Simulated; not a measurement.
# Al4Lu4Si4, a composed functional: a self-consistent calculation at fixed positions

Program: an electronic-structure code (development build), plane waves with its own PAW datasets. The cell is a known structure type with other elements put in, then strained and with its atoms displaced. It was generated, and needn't be a real material.

## Input

Lengths are in Å, energies in eV and positions fractional. Keys for the starting density, mixing and convergence are left out.

```yaml
crystal:
  lattice:
    - [6.547423, -0.012807, 0.008393]
    - [-0.007964, 4.082406, -0.009674]
    - [0.009386, -0.0174, 7.311516]
  atoms:
    - { symbol: Al, position: [0.397114, 0.25349, 0.447574] }
    - { symbol: Al, position: [0.138554, 0.741274, 0.933174] }
    - { symbol: Al, position: [0.841569, 0.238509, 0.057803] }
    - { symbol: Al, position: [0.658195, 0.739827, 0.570965] }
    - { symbol: Lu, position: [0.988845, 0.229728, 0.697657] }
    - { symbol: Lu, position: [0.529995, 0.712463, 0.175178] }
    - { symbol: Lu, position: [0.463128, 0.221646, 0.80122] }
    - { symbol: Lu, position: [0.019895, 0.770995, 0.308571] }
    - { symbol: Si, position: [0.203484, 0.217066, 0.114541] }
    - { symbol: Si, position: [0.30129, 0.753865, 0.622096] }
    - { symbol: Si, position: [0.705973, 0.261675, 0.38219] }
    - { symbol: Si, position: [0.792752, 0.747017, 0.879142] }
kpoints:
  mp_grid: { grid: [3, 5, 3], shift: [0.0, 0.0, 0.0] }
magnetization:
  spin_polarized: false
scf:
  occupations: { method: fermi_dirac }
  lower_state_search: "off"
hamiltonian:
  pseudopotentials: { kind: paw }
  xc: { exchange: r2scan, correlation: pbe }
basis:
  ecutwfc: 500
```

## Result

- Free energy: -63686.9938 eV per cell, -5307.2495 eV per atom (its zero depends on the PAW datasets)
- Energy extrapolated to zero smearing: -63686.9035 eV per cell
- Valence electrons: 128
- k-points at the start of the run: 23
- Spin: not polarised

Electrons near each atom are the smooth valence density's integral over a sphere (radii in Å: Al 1.40, Lu 1.40, Si 1.40). The spheres may overlap, only waves up to 11 Å⁻¹ are summed, and the values aren't ionic charges.

| Atom | Electrons |
|---|---|
| Al 1 | 2.76 |
| Al 2 | 2.66 |
| Al 3 | 2.61 |
| Al 4 | 2.62 |
| Lu 5 | 23.16 |
| Lu 6 | 23.12 |
| Lu 7 | 23.26 |
| Lu 8 | 23.10 |
| Si 9 | 3.75 |
| Si 10 | 3.86 |
| Si 11 | 3.94 |
| Si 12 | 3.90 |

Long-wave Fourier components of the smooth valence density, as its integral over the cell times exp(-iG·r), in electrons:

| h k l | d, Å | Re | Im |
|---|---|---|---|
| 0 0 1 | 7.311 | 2.08 | 2.21 |
| 1 0 0 | 6.547 | 0.30 | -1.46 |
| 1 0 1 | 4.884 | -19.9 | -0.14 |
| 1 0 -1 | 4.871 | -28.9 | 1.02 |
| 0 1 0 | 4.082 | 4.30 | -0.26 |
| 0 0 2 | 3.656 | -52.5 | -2.90 |
| 0 1 -1 | 3.572 | -65.4 | -5.13 |
| 0 1 1 | 3.557 | 61.0 | 8.70 |
| 1 -1 0 | 3.470 | 9.92 | -2.43 |
| 1 1 0 | 3.458 | 2.21 | -1.98 |
| 2 0 0 | 3.274 | 63.3 | -0.47 |
| 1 0 2 | 3.195 | 0.76 | 6.88 |
| 1 0 -2 | 3.188 | -6.92 | -2.72 |
| 1 -1 1 | 3.142 | 2.74 | -2.25 |

This state isn't known to be the ground state.
